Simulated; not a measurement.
# Au2TmIn, PBE: a self-consistent calculation at fixed positions

Program: an electronic-structure code (development build), plane waves with its own PAW datasets. The cell is strained, with displaced atoms. It was generated, and needn't be a real material.

## Input

Lengths are in Å, energies in eV and positions fractional. Keys for the starting density, mixing and convergence are left out.

```yaml
crystal:
  lattice:
    - [0.043916, 3.561803, 3.462433]
    - [3.47513, 0.070583, 3.435765]
    - [3.501113, 3.561117, 0.044601]
  atoms:
    - { symbol: Au, position: [0.267496, 0.254654, 0.214976] }
    - { symbol: Au, position: [0.693955, 0.847193, 0.723518] }
    - { symbol: Tm, position: [0.455598, 0.493565, 0.466846] }
    - { symbol: In, position: [0.898346, 0.003329, 0.043522] }
kpoints:
  mp_grid: { grid: [5, 5, 5], shift: [0.5, 0.0, 0.0] }
magnetization:
  spin_polarized: false
scf:
  occupations: { method: fermi_dirac }
  lower_state_search: "off"
hamiltonian:
  pseudopotentials: { kind: paw }
  xc: pbe
basis:
  ecutwfc: 420
```

## Result

- Free energy: -44809.4756 eV per cell, -11202.3689 eV per atom (its zero depends on the PAW datasets)
- Energy extrapolated to zero smearing: -44809.2723 eV per cell
- Valence electrons: 74
- k-points at the start of the run: 63
- Spin: not polarised

Electrons near each atom are the smooth valence density's integral over a sphere (radii in Å: Au 1.40, Tm 1.40, In 1.40). The spheres may overlap, only waves up to 11 Å⁻¹ are summed, and the values aren't ionic charges.

| Atom | Electrons |
|---|---|
| Au 1 | 17.97 |
| Au 2 | 17.97 |
| Tm 3 | 21.03 |
| In 4 | 11.58 |

Long-wave Fourier components of the smooth valence density, as the integral over the cell of the density times exp(-iG·r), in electrons:

| h k l | d, Å | Re | Im |
|---|---|---|---|
| 1 1 1 | 4.070 | -9.40 | -6.03 |
| 1 0 0 | 4.003 | -16.5 | -0.25 |
| 0 0 1 | 4.001 | -8.02 | -6.12 |
| 0 1 0 | 3.963 | -1.01 | -3.52 |
| 1 0 1 | 3.525 | -1.59 | 3.06 |
| 0 1 1 | 3.466 | -0.17 | 4.92 |
| 1 1 0 | 3.426 | -2.57 | 15.4 |
| 1 1 2 | 2.496 | 35.5 | 13.4 |
| 2 1 1 | 2.482 | 32.0 | 17.4 |
| 1 -1 0 | 2.447 | 33.0 | 14.0 |
| 1 2 1 | 2.442 | 33.9 | 3.72 |
| 0 1 -1 | 2.432 | 35.1 | -9.66 |
| 1 0 -1 | 2.431 | 35.5 | 4.44 |
| 2 1 2 | 2.142 | -4.44 | -7.75 |

This state isn't known to be the ground state. Spin polarisation was switched off, and a magnetic state may lie much lower.
